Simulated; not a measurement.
# Ag4Pd2Sr2, PBE: a self-consistent calculation at fixed positions

Program: an electronic-structure code (development build), plane waves with its own PAW datasets. The cell is a known structure type with other elements put in, at an estimated volume. It was generated, and needn't be a real material.

## Input

Lengths are in Å, energies in eV and positions fractional. Keys for the starting density, mixing and convergence are left out.

```yaml
crystal:
  lattice:
    - [4.266545, 0.0, 0.0]
    - [2.133273, -5.223102, 0.0]
    - [0.0, 0.0, -7.732165]
  atoms:
    - { symbol: Ag, position: [0.14675, 0.7065, 0.44842] }
    - { symbol: Ag, position: [0.85325, 0.2935, 0.94842] }
    - { symbol: Ag, position: [0.85325, 0.2935, 0.55158] }
    - { symbol: Ag, position: [0.14675, 0.7065, 0.05158] }
    - { symbol: Pd, position: [0.28169, 0.43662, 0.75] }
    - { symbol: Pd, position: [0.71831, 0.56338, 0.25] }
    - { symbol: Sr, position: [0.43484, 0.13032, 0.25] }
    - { symbol: Sr, position: [0.56516, 0.86968, 0.75] }
kpoints:
  mp_grid: { grid: [5, 4, 3], shift: [0.5, 0.0, 0.0] }
magnetization:
  spin_polarized: false
scf:
  occupations: { method: fermi_dirac, width: 0.1169 }
  lower_state_search: "off"
hamiltonian:
  pseudopotentials: { kind: paw }
  xc: pbe
basis:
  ecutwfc: 420
```

## Result

- Free energy: -51398.8625 eV per cell, -6424.8578 eV per atom (its zero depends on the PAW datasets)
- Energy extrapolated to zero smearing: -51398.7969 eV per cell
- Valence electrons: 132
- k-points at the start of the run: 22
- Spin: not polarised

Electrons near each atom are the smooth valence density's integral over a sphere (radii in Å: Ag 1.40, Pd 1.40, Sr 1.40). The spheres may overlap, only waves up to 11 Å⁻¹ are summed, and the values aren't ionic charges.

| Atom | Electrons |
|---|---|
| Ag 1 | 18.10 |
| Ag 2 | 18.10 |
| Ag 3 | 18.10 |
| Ag 4 | 18.10 |
| Pd 5 | 17.36 |
| Pd 6 | 17.36 |
| Sr 7 | 8.08 |
| Sr 8 | 8.08 |

Long-wave Fourier components of the smooth valence density, as its integral over the cell times exp(-iG·r), in electrons:

| h k l | d, Å | Re | Im |
|---|---|---|---|
| 0 1 0 | 5.223 | -36.3 | 0.00 |
| 0 1 1 | 4.328 | 20.7 | 0.00 |
| 0 1 -1 | 4.328 | -20.7 | 0.00 |
| 1 1 0 | 3.950 | 19.3 | 0.00 |
| 1 0 0 | 3.950 | 19.3 | 0.00 |
| 0 0 2 | 3.866 | 7.38 | 0.00 |
| 1 0 1 | 3.517 | 7.05 | 0.00 |
| 1 0 -1 | 3.517 | -7.05 | 0.00 |
| 1 1 1 | 3.517 | -7.05 | 0.00 |
| 1 1 -1 | 3.517 | 7.05 | 0.00 |
| 0 1 2 | 3.107 | 4.40 | 0.00 |
| 0 1 -2 | 3.107 | 4.40 | 0.00 |
| 1 0 2 | 2.763 | 34.8 | 0.00 |
| 1 0 -2 | 2.763 | 34.8 | 0.00 |

This state isn't known to be the ground state.
